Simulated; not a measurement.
# Rb2Cl6V2, r2SCAN: a self-consistent calculation at fixed positions

Program: an electronic-structure code (development build), plane waves with its own PAW datasets. The cell is a slab in vacuum. It was generated, and needn't be a real material.

## Input

Lengths are in Å, energies in eV and positions fractional. Keys for the starting density, mixing and convergence are left out.

```yaml
crystal:
  lattice:
    - [6.950467, 0.0, 0.0]
    - [-2.823529, -8.585146, 0.0]
    - [0.0, 0.0, 17.986309]
  atoms:
    - { symbol: Rb, position: [0.563544, 0.073857, 0.215245] }
    - { symbol: Rb, position: [0.855765, 0.657762, 0.152767] }
    - { symbol: Cl, position: [0.353087, 0.66525, 0.153027] }
    - { symbol: Cl, position: [0.423773, 0.317729, 0.087223] }
    - { symbol: Cl, position: [0.227097, 0.933543, 0.037944] }
    - { symbol: Cl, position: [0.050965, 0.072364, 0.199497] }
    - { symbol: Cl, position: [0.71671, 0.877564, 0.035831] }
    - { symbol: Cl, position: [0.933858, 0.322188, 0.077509] }
    - { symbol: V, position: [0.23373, 0.412819, 0.185735], spin: 2.0 }
    - { symbol: V, position: [0.102214, 0.163052, 0.055081], spin: -2.0 }
kpoints:
  mp_grid: { grid: [3, 2, 1], shift: [0.0, 0.0, 0.0] }
magnetization:
  spin_polarized: true
scf:
  occupations: { method: fermi_dirac, width: 0.0275 }
hamiltonian:
  pseudopotentials: { kind: paw }
  xc: r2scan
basis:
  ecutwfc: 500
```

## Result

- Free energy: -18903.9873 eV per cell, -1890.3987 eV per atom (its zero depends on the PAW datasets)
- Energy extrapolated to zero smearing: -18903.9711 eV per cell
- Valence electrons: 86
- k-points at the start of the run: 4
- Spin: collinear
- Total spin moment of the cell: about 0.6 μB

Electrons near each atom are the smooth valence density's integral over a sphere (radii in Å: Rb 1.40, Cl 1.28, V 1.40). The spheres may overlap, only waves up to 11 Å⁻¹ are summed, and the values aren't ionic charges. The spin moments are the program's own, from other spheres that don't overlap.

| Atom | Electrons | Spin moment, μB |
|---|---|---|
| Rb 1 | 7.43 | 0.00 |
| Rb 2 | 7.44 | 0.00 |
| Cl 3 | 6.25 | -0.01 |
| Cl 4 | 6.28 | -0.01 |
| Cl 5 | 6.18 | 0.03 |
| Cl 6 | 6.19 | 0.01 |
| Cl 7 | 6.15 | 0.04 |
| Cl 8 | 6.33 | -0.02 |
| V 9 | 11.80 | 2.37 |
| V 10 | 11.98 | -2.09 |

Long-wave Fourier components of the smooth valence density, as its integral over the cell times exp(-iG·r), in electrons:

| h k l | d, Å | Re | Im |
|---|---|---|---|
| 0 0 1 | 17.986 | 55.8 | -53.6 |
| 0 0 2 | 8.993 | 2.23 | -54.7 |
| 0 1 0 | 8.585 | 6.70 | -14.9 |
| 0 1 1 | 7.748 | -2.94 | -8.23 |
| 0 1 -1 | 7.748 | 16.0 | -10.8 |
| 1 0 0 | 6.603 | 9.99 | -17.0 |
| 1 -1 0 | 6.264 | 16.1 | 13.2 |
| 0 1 2 | 6.210 | 0.43 | 2.27 |
| 0 1 -2 | 6.210 | 19.1 | -5.16 |
| 1 0 1 | 6.198 | -2.17 | -14.1 |
| 1 0 -1 | 6.198 | 21.2 | -6.85 |
| 0 0 3 | 5.995 | -17.2 | -19.8 |
| 1 -1 1 | 5.916 | 23.3 | -0.60 |
| 1 -1 -1 | 5.916 | 3.47 | 14.6 |

This state isn't known to be the ground state.
